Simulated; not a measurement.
# Na6Al2P4, PBE: a self-consistent calculation at fixed positions

Program: an electronic-structure code (development build), plane waves with its own PAW datasets. The cell is strained, with displaced atoms. It was generated, and needn't be a real material.

## Input

Lengths are in Å, energies in eV and positions fractional. Keys for the starting density, mixing and convergence are left out.

```yaml
crystal:
  lattice:
    - [0.031009, 0.09561, 6.181204]
    - [6.841928, 0.103577, 0.03456]
    - [3.506345, 6.680445, -2.969531]
  atoms:
    - { symbol: Na, position: [0.243905, 0.520712, 0.987952] }
    - { symbol: Na, position: [0.718643, 0.525989, 0.996357] }
    - { symbol: Al, position: [0.269219, 0.013911, 0.011812] }
    - { symbol: Al, position: [0.78182, 0.982505, 0.02269] }
    - { symbol: P, position: [0.080491, 0.087816, 0.197141] }
    - { symbol: P, position: [0.899129, 0.928762, 0.777628] }
    - { symbol: P, position: [0.389905, 0.283657, 0.81222] }
    - { symbol: P, position: [0.570619, 0.698619, 0.228641] }
    - { symbol: Na, position: [0.297423, 0.002376, 0.631833] }
    - { symbol: Na, position: [0.713508, 0.007613, 0.393786] }
    - { symbol: Na, position: [0.162044, 0.601486, 0.380478] }
    - { symbol: Na, position: [0.798423, 0.378968, 0.59485] }
kpoints:
  mp_grid: { grid: [3, 3, 3], shift: [0.5, 0.5, 0.5] }
magnetization:
  spin_polarized: false
scf:
  occupations: { method: fermi_dirac }
  lower_state_search: "off"
hamiltonian:
  pseudopotentials: { kind: paw }
  xc: pbe
basis:
  ecutwfc: 420
```

## Result

- Free energy: -13021.6173 eV per cell, -1085.1348 eV per atom (its zero depends on the PAW datasets)
- Energy extrapolated to zero smearing: -13021.6172 eV per cell
- Valence electrons: 80
- k-points at the start of the run: 14
- Spin: not polarised

Electrons near each atom are the smooth valence density's integral over a sphere (radii in Å: Na 1.40, Al 1.40, P 1.39). The spheres may overlap, only waves up to 11 Å⁻¹ are summed, and the values aren't ionic charges.

| Atom | Electrons |
|---|---|
| Na 1 | 8.31 |
| Na 2 | 8.28 |
| Al 3 | 2.40 |
| Al 4 | 2.16 |
| P 5 | 4.59 |
| P 6 | 4.46 |
| P 7 | 4.57 |
| P 8 | 4.51 |
| Na 9 | 8.24 |
| Na 10 | 8.27 |
| Na 11 | 8.25 |
| Na 12 | 8.33 |

Long-wave Fourier components of the smooth valence density, as the integral over the cell of the density times exp(-iG·r), in electrons:

| h k l | d, Å | Re | Im |
|---|---|---|---|
| 0 0 1 | 6.672 | 0.19 | 0.28 |
| 0 1 1 | 6.162 | -2.97 | 4.19 |
| 0 1 0 | 6.014 | -3.25 | 0.66 |
| 1 0 0 | 5.674 | 1.34 | 0.42 |
| 1 0 -1 | 5.542 | -5.05 | -1.87 |
| 1 1 0 | 4.606 | 2.43 | 0.68 |
| 1 -1 -1 | 4.564 | 1.03 | -0.78 |
| 1 1 1 | 3.869 | 7.94 | -1.04 |
| 0 1 2 | 3.781 | -24.3 | -3.82 |
| 1 -1 0 | 3.772 | -5.61 | 0.40 |
| 1 -1 -2 | 3.762 | 8.74 | 0.65 |
| 1 1 -1 | 3.716 | -7.60 | -0.32 |
| 0 1 -1 | 3.679 | -21.6 | 0.95 |
| 1 0 1 | 3.664 | -1.06 | -4.38 |

This state isn't known to be the ground state.
